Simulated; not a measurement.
# MnCl2Bi2EuIO4, PBE: a self-consistent calculation at fixed positions

Program: an electronic-structure code (development build), plane waves with its own PAW datasets. The cell is a stack of two films. It was generated, and needn't be a real material.

## Input

Lengths are in Å, energies in eV and positions fractional. Keys for the starting density, mixing and convergence are left out.

```yaml
crystal:
  lattice:
    - [3.8428, -0.021101, 0.029887]
    - [-0.870732, -10.676248, -0.060788]
    - [0.047883, 0.030722, 6.113625]
  atoms:
    - { symbol: Mn, position: [0.578093, 0.276637, 0.229763], spin: 4.5 }
    - { symbol: Cl, position: [0.008946, 0.180723, 0.035896] }
    - { symbol: Cl, position: [0.432093, 0.926636, 0.174681] }
    - { symbol: Bi, position: [0.56939, 0.142079, 0.81118] }
    - { symbol: Bi, position: [0.630951, 0.638615, 0.79378] }
    - { symbol: Eu, position: [0.094411, 0.389306, 0.505643], spin: -7.0 }
    - { symbol: I, position: [0.073513, 0.873665, 0.514336] }
    - { symbol: O, position: [0.660872, 0.246462, 0.502623] }
    - { symbol: O, position: [0.087409, 0.239599, 0.815731] }
    - { symbol: O, position: [0.613346, 0.51298, 0.496386] }
    - { symbol: O, position: [0.09882, 0.519132, 0.808501] }
kpoints:
  mp_grid: { grid: [5, 2, 3], shift: [0.0, 0.0, 0.0] }
magnetization:
  spin_polarized: true
scf:
  occupations: { method: fermi_dirac }
hamiltonian:
  pseudopotentials: { kind: paw }
  xc: pbe
basis:
  ecutwfc: 420
```

## Result

- Free energy: -49392.4491 eV per cell, -4490.2226 eV per atom (its zero depends on the PAW datasets)
- Energy extrapolated to zero smearing: -49392.3189 eV per cell
- Valence electrons: 117
- k-points at the start of the run: 16
- Spin: collinear
- Total spin moment of the cell: about -2.2 μB

Electrons near each atom are the smooth valence density's integral over a sphere (radii in Å: Mn 1.40, Cl 1.28, Bi 1.40, Eu 1.40, I 1.40, O 0.95). The spheres may overlap, only waves up to 11 Å⁻¹ are summed, and the values aren't ionic charges. The spin moments are the program's own, from other spheres that don't overlap.

| Atom | Electrons | Spin moment, μB |
|---|---|---|
| Mn 1 | 14.91 | 2.84 |
| Cl 2 | 7.52 | 0.01 |
| Cl 3 | 6.19 | 0.00 |
| Bi 4 | 13.16 | 0.00 |
| Bi 5 | 12.60 | 0.00 |
| Eu 6 | 15.00 | -6.08 |
| I 7 | 15.04 | -0.01 |
| O 8 | 5.81 | 0.11 |
| O 9 | 6.03 | -0.01 |
| O 10 | 5.60 | 0.07 |
| O 11 | 5.58 | 0.04 |

Long-wave Fourier components of the smooth valence density, as its integral over the cell times exp(-iG·r), in electrons:

| h k l | d, Å | Re | Im |
|---|---|---|---|
| 0 1 0 | 10.681 | -6.05 | -26.6 |
| 0 0 1 | 6.113 | -18.0 | 15.6 |
| 0 2 0 | 5.340 | -14.6 | 6.06 |
| 0 1 -1 | 5.329 | 17.3 | 3.02 |
| 0 1 1 | 5.282 | 1.40 | -11.9 |
| 0 2 -1 | 4.042 | -31.6 | -37.1 |
| 0 2 1 | 4.002 | 18.8 | -25.5 |
| 1 0 0 | 3.832 | -3.32 | 4.89 |
| 1 -1 0 | 3.696 | -6.60 | -10.1 |
| 0 3 0 | 3.560 | -11.6 | 26.7 |
| 1 1 0 | 3.523 | 3.95 | 2.64 |
| 1 0 1 | 3.268 | -13.0 | 11.7 |
| 1 -2 0 | 3.231 | -11.9 | -31.4 |
| 1 0 -1 | 3.225 | -12.5 | -3.40 |

This state isn't known to be the ground state.
